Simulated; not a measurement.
# Ge2O4As, PBE: a self-consistent calculation at fixed positions

Program: an electronic-structure code (development build), plane waves with its own PAW datasets. The cell is a crystal's, with a point defect. It was generated, and needn't be a real material.

## Input

Lengths are in Å, energies in eV and positions fractional. Keys for the starting density, mixing and convergence are left out.

```yaml
crystal:
  lattice:
    - [4.719612, -0.180288, -0.035877]
    - [-0.180288, 4.847174, -0.047131]
    - [-0.023338, -0.030659, 3.088553]
  atoms:
    - { symbol: Ge, position: [0.014076, 0.916354, 0.963961] }
    - { symbol: Ge, position: [0.530469, 0.534814, 0.560394] }
    - { symbol: O, position: [0.295968, 0.321784, 0.04936] }
    - { symbol: O, position: [0.191111, 0.815975, 0.563865] }
    - { symbol: O, position: [0.694081, 0.714546, 0.023413] }
    - { symbol: O, position: [0.844169, 0.169376, 0.418075] }
    - { symbol: As, position: [0.009098, 0.510065, 0.273215] }
kpoints:
  mp_grid: { grid: [4, 4, 6], shift: [0.5, 0.0, 0.0] }
magnetization:
  spin_polarized: false
scf:
  occupations: { method: fermi_dirac }
  lower_state_search: "off"
hamiltonian:
  pseudopotentials: { kind: paw }
  xc: pbe
basis:
  ecutwfc: 420
```

## Result

- Free energy: -15702.9757 eV per cell, -2243.2822 eV per atom (its zero depends on the PAW datasets)
- Energy extrapolated to zero smearing: -15702.9301 eV per cell
- Valence electrons: 67
- k-points at the start of the run: 48
- Spin: not polarised

Electrons near each atom are the smooth valence density's integral over a sphere (radii in Å: Ge 1.40, O 0.95, As 1.40). The spheres may overlap, only waves up to 11 Å⁻¹ are summed, and the values aren't ionic charges.

| Atom | Electrons |
|---|---|
| Ge 1 | 15.08 |
| Ge 2 | 13.75 |
| O 3 | 5.75 |
| O 4 | 6.05 |
| O 5 | 6.00 |
| O 6 | 5.71 |
| As 7 | 15.73 |

Long-wave Fourier components of the smooth valence density, as its integral over the cell times exp(-iG·r), in electrons:

| h k l | d, Å | Re | Im |
|---|---|---|---|
| 0 1 0 | 4.836 | -12.5 | 9.77 |
| 1 0 0 | 4.709 | 14.0 | -0.11 |
| 1 -1 0 | 3.509 | 11.7 | -3.64 |
| 1 1 0 | 3.253 | 9.63 | 1.57 |
| 0 0 1 | 3.088 | -0.37 | -6.81 |
| 0 1 -1 | 2.627 | 15.9 | -5.04 |
| 1 0 -1 | 2.602 | 8.03 | 8.41 |
| 0 1 1 | 2.579 | 6.21 | 10.3 |
| 1 0 1 | 2.563 | 11.1 | -11.7 |
| 0 2 0 | 2.418 | 10.0 | 3.38 |
| 2 0 0 | 2.355 | 14.2 | -5.04 |
| 1 -1 1 | 2.321 | 14.5 | 6.69 |
| 1 -1 -1 | 2.315 | 7.11 | -14.9 |
| 1 1 -1 | 2.268 | -12.3 | -6.05 |

This state isn't known to be the ground state.
